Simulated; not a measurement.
# Bi4HoNiSb, r2SCAN +U: a self-consistent calculation at fixed positions

Program: an electronic-structure code (development build), plane waves with its own PAW datasets. The cell is a stack of two films. It was generated, and needn't be a real material.

## Input

Lengths are in Å, energies in eV and positions fractional. Keys for the starting density, mixing and convergence are left out.

```yaml
crystal:
  lattice:
    - [4.434625, -0.012406, 0.018949]
    - [2.206567, 3.831407, 0.014932]
    - [0.052826, 0.017567, 12.368159]
  atoms:
    - { symbol: Bi, position: [0.96736, 0.540034, 0.214854] }
    - { symbol: Bi, position: [0.544061, 0.285679, 0.548283] }
    - { symbol: Bi, position: [0.701849, 0.209311, 0.095563] }
    - { symbol: Bi, position: [0.277559, 0.933743, 0.39678] }
    - { symbol: Ho, position: [0.874235, 0.284272, 0.772758], spin: 4.0 }
    - { symbol: Ni, position: [0.531433, 0.981849, 0.717699], spin: 2.0 }
    - { symbol: Sb, position: [0.616624, 0.977086, 0.931423] }
kpoints:
  mp_grid: { grid: [5, 5, 2], shift: [0.0, 0.5, 0.5] }
magnetization:
  spin_polarized: true
scf:
  occupations: { method: fermi_dirac }
hamiltonian:
  pseudopotentials: { kind: paw }
  xc: r2scan
  hubbard:
    projectors: all-electron-ortho-atomic
    sites:
      - { species: Ho, l: f, u_eff: 3.74 }
      - { species: Ni, l: d, u_eff: 1.85 }
basis:
  ecutwfc: 500
```

## Result

- Free energy: -73316.7009 eV per cell, -10473.8144 eV per atom (its zero depends on the PAW datasets)
- Energy extrapolated to zero smearing: -73316.6375 eV per cell
- Valence electrons: 114
- k-points at the start of the run: 25
- Spin: collinear
- Total spin moment of the cell: about 4.1 μB

Electrons near each atom are the smooth valence density's integral over a sphere (radii in Å: Bi 1.40, Ho 1.40, Ni 1.38, Sb 1.40). The spheres may overlap, only waves up to 11 Å⁻¹ are summed, and the values aren't ionic charges. The spin moments are the program's own, from other spheres that don't overlap.

| Atom | Electrons | Spin moment, μB |
|---|---|---|
| Bi 1 | 12.93 | 0.00 |
| Bi 2 | 12.90 | 0.00 |
| Bi 3 | 13.12 | 0.00 |
| Bi 4 | 12.77 | 0.01 |
| Ho 5 | 18.82 | 4.03 |
| Ni 6 | 17.81 | -0.03 |
| Sb 7 | 13.43 | -0.01 |

Long-wave Fourier components of the smooth valence density, as its integral over the cell times exp(-iG·r), in electrons:

| h k l | d, Å | Re | Im |
|---|---|---|---|
| 0 0 1 | 12.368 | 2.30 | 17.0 |
| 0 0 2 | 6.184 | -17.6 | -3.71 |
| 0 0 3 | 4.123 | -6.10 | -19.9 |
| 1 0 0 | 3.849 | -16.4 | 25.5 |
| 0 1 0 | 3.838 | 22.0 | -24.5 |
| 1 1 0 | 3.830 | -9.91 | -0.93 |
| 1 0 1 | 3.681 | -8.58 | 3.78 |
| 1 0 -1 | 3.669 | 23.0 | 36.3 |
| 0 1 1 | 3.668 | 15.4 | 15.0 |
| 1 1 1 | 3.668 | -1.23 | 1.54 |
| 0 1 -1 | 3.662 | -13.6 | -19.7 |
| 1 1 -1 | 3.650 | -9.30 | 12.1 |
| 1 0 2 | 3.276 | -5.73 | -2.02 |
| 1 1 2 | 3.269 | 31.4 | 17.2 |

This state isn't known to be the ground state. An open f shell has many self-consistent states, and a run often ends in a higher one.
